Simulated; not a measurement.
# BiH, r2SCAN: a self-consistent calculation at fixed positions

Program: an electronic-structure code (development build), plane waves with its own PAW datasets. The cell is a known structure type with other elements put in, then strained and with its atoms displaced. It was generated, and needn't be a real material.

## Input

Lengths are in Å, energies in eV and positions fractional. Keys for the starting density, mixing and convergence are left out.

```yaml
crystal:
  lattice:
    - [0.010555, 2.674836, 2.768197]
    - [2.974156, -0.063069, 2.841821]
    - [2.928035, 2.702338, -0.016947]
  atoms:
    - { symbol: Bi, position: [0.524875, 0.559778, 0.480119] }
    - { symbol: H, position: [0.965955, 0.038234, 0.952096] }
kpoints:
  mp_grid: { grid: [6, 5, 6], shift: [0.0, 0.0, 0.5] }
magnetization:
  spin_polarized: false
scf:
  occupations: { method: gaussian, width: 0.225 }
  lower_state_search: "off"
hamiltonian:
  pseudopotentials: { kind: paw }
  xc: r2scan
basis:
  ecutwfc: 500
```

## Result

- Free energy: -12425.1081 eV per cell, -6212.5540 eV per atom (its zero depends on the PAW datasets)
- Energy extrapolated to zero smearing: -12425.0946 eV per cell
- Valence electrons: 16
- k-points at the start of the run: 90
- Spin: not polarised

Electrons near each atom are the smooth valence density's integral over a sphere (radii in Å: Bi 1.40, H 0.66). The spheres may overlap, only waves up to 11 Å⁻¹ are summed, and the values aren't ionic charges.

| Atom | Electrons |
|---|---|
| Bi 1 | 12.57 |
| H 2 | 0.50 |

Long-wave Fourier components of the smooth valence density, as its integral over the cell times exp(-iG·r), in electrons:

| h k l | d, Å | Re | Im |
|---|---|---|---|
| 0 1 0 | 3.330 | -7.37 | 3.01 |
| 0 0 1 | 3.261 | -7.76 | -0.84 |
| 1 1 1 | 3.228 | -7.04 | 3.54 |
| 1 0 0 | 3.214 | -7.60 | 1.47 |
| 0 1 1 | 2.945 | 8.07 | -1.86 |
| 1 1 0 | 2.812 | 6.91 | -3.69 |
| 1 0 1 | 2.719 | 7.52 | 0.11 |
| 1 2 1 | 2.054 | 3.68 | -3.22 |
| 1 0 -1 | 2.014 | 4.67 | -1.26 |
| 1 -1 0 | 2.010 | 4.68 | 1.15 |
| 0 1 -1 | 1.987 | 4.14 | -2.29 |
| 1 1 2 | 1.986 | 4.48 | -0.99 |
| 2 1 1 | 1.924 | 3.76 | -2.01 |
| 0 2 1 | 1.776 | -2.54 | 1.99 |

This state isn't known to be the ground state.
